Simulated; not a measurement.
# FSe, r2SCAN: a self-consistent calculation at fixed positions

Program: an electronic-structure code (development build), plane waves with its own PAW datasets. The system is an isolated atom, molecule or cluster in a periodic box.

## Input

Lengths are in Å, energies in eV and positions fractional. Keys for the starting density, mixing and convergence are left out.

```yaml
crystal:
  lattice:
    - [9.885178, 0.0, 0.0]
    - [0.0, 11.976365, 0.0]
    - [0.0, 0.0, 10.916672]
  atoms:
    - { symbol: F, position: [0.030712, 0.753603, 0.243857] }
    - { symbol: Se, position: [0.046964, 0.680012, 0.391685] }
kpoints:
  mp_grid: { grid: [1, 1, 1], shift: [0.0, 0.0, 0.0] }
magnetization:
  spin_polarized: false
scf:
  occupations: { method: fermi_dirac, width: 0.0339 }
  lower_state_search: "off"
hamiltonian:
  pseudopotentials: { kind: paw }
  xc: r2scan
basis:
  ecutwfc: 500
```

## Result

- Free energy: -6284.6396 eV per cell, -3142.3198 eV per atom (its zero depends on the PAW datasets)
- Energy extrapolated to zero smearing: -6284.6014 eV per cell
- Valence electrons: 23
- k-points at the start of the run: 1
- Spin: not polarised

Electrons near each atom are the smooth valence density's integral over a sphere (radii in Å: F 0.96, Se 1.40). The spheres may overlap, only waves up to 11 Å⁻¹ are summed, and the values aren't ionic charges.

| Atom | Electrons |
|---|---|
| F 1 | 6.63 |
| Se 2 | 14.82 |

Long-wave Fourier components of the smooth valence density, as its integral over the cell times exp(-iG·r), in electrons:

| h k l | d, Å | Re | Im |
|---|---|---|---|
| 0 1 0 | 11.976 | -6.37 | 20.9 |
| 0 0 1 | 10.917 | -11.6 | -16.6 |
| 1 0 0 | 9.885 | 21.3 | -5.73 |
| 0 1 1 | 8.068 | 20.2 | -6.33 |
| 0 1 -1 | 8.068 | -10.4 | -14.0 |
| 1 1 0 | 7.624 | -0.65 | 21.2 |
| 1 -1 0 | 7.624 | -11.0 | -17.7 |
| 1 0 1 | 7.327 | -14.6 | -12.3 |
| 1 0 -1 | 7.327 | -6.63 | 18.8 |
| 1 1 1 | 6.250 | 17.0 | -10.8 |
| 1 1 -1 | 6.250 | -13.8 | -10.6 |
| 1 -1 1 | 6.250 | -5.86 | 15.1 |
| 1 -1 -1 | 6.250 | 20.6 | 0.80 |
| 0 2 0 | 5.988 | -15.7 | -10.6 |

This state isn't known to be the ground state.
